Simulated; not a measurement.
# Co2O2, PBE +U: a self-consistent calculation at fixed positions

Program: an electronic-structure code (development build), plane waves with its own PAW datasets. The cell is a known structure type with other elements put in, at an estimated volume. It was generated, and needn't be a real material.

## Input

Lengths are in Å, energies in eV and positions fractional. Keys for the starting density, mixing and convergence are left out.

```yaml
crystal:
  lattice:
    - [4.32821534, 2.16410767, 2.16410767]
    - [2.16410767, 4.32821534, 2.16410767]
    - [2.16410767, 2.16410767, 4.32821534]
  atoms:
    - { symbol: Co, position: [0.0, 0.0, 0.0], spin: 3.0 }
    - { symbol: Co, position: [0.5, 0.5, 0.5], spin: -3.0 }
    - { symbol: O, position: [0.25, 0.25, 0.25] }
    - { symbol: O, position: [0.75, 0.75, 0.75] }
kpoints:
  mp_grid: { grid: [7, 7, 7], shift: [0.0, 0.0, 0.0] }
magnetization:
  spin_polarized: true
scf:
  occupations: { method: gaussian, width: 0.0304 }
hamiltonian:
  pseudopotentials: { kind: paw }
  xc: pbe
  hubbard:
    projectors: all-electron-ortho-atomic
    sites: [{ species: Co, l: d, u_eff: 1.77 }]
basis:
  ecutwfc: 420
```

## Result

- Free energy: -11383.5582 eV per cell, -2845.8896 eV per atom (its zero depends on the PAW datasets)
- Energy extrapolated to zero smearing: -11383.5582 eV per cell
- Valence electrons: 46
- k-points at the start of the run: 44
- Spin: collinear
- Total spin moment of the cell: about 0.0 μB

Electrons near each atom are the smooth valence density's integral over a sphere (radii in Å: Co 1.39, O 0.95). The spheres may overlap, only waves up to 11 Å⁻¹ are summed, and the values aren't ionic charges. The spin moments are the program's own, from other spheres that don't overlap.

| Atom | Electrons | Spin moment, μB |
|---|---|---|
| Co 1 | 16.34 | 2.49 |
| Co 2 | 16.34 | -2.49 |
| O 3 | 5.71 | 0.00 |
| O 4 | 5.71 | 0.00 |

Long-wave Fourier components of the smooth valence density, as its integral over the cell times exp(-iG·r), in electrons:

| h k l | d, Å | Re | Im |
|---|---|---|---|
| 2 2 2 | 2.499 | 14.8 | 0.00 |
| 0 1 1 | 2.499 | 14.8 | 0.00 |
| 1 0 1 | 2.499 | 14.8 | 0.00 |
| 1 1 0 | 2.499 | 14.8 | 0.00 |
| 2 1 1 | 2.164 | 27.1 | 0.00 |
| 1 1 2 | 2.164 | 27.1 | 0.00 |
| 1 2 1 | 2.164 | 27.1 | 0.00 |
| 0 1 -1 | 1.530 | 18.2 | 0.00 |
| 1 0 -1 | 1.530 | 18.2 | 0.00 |
| 1 -1 0 | 1.530 | 18.2 | 0.00 |
| 2 3 3 | 1.530 | 18.6 | 0.00 |
| 3 2 3 | 1.530 | 18.6 | 0.00 |
| 3 3 2 | 1.530 | 18.6 | 0.00 |
| 2 0 0 | 1.305 | 9.08 | 0.00 |

This state isn't known to be the ground state.
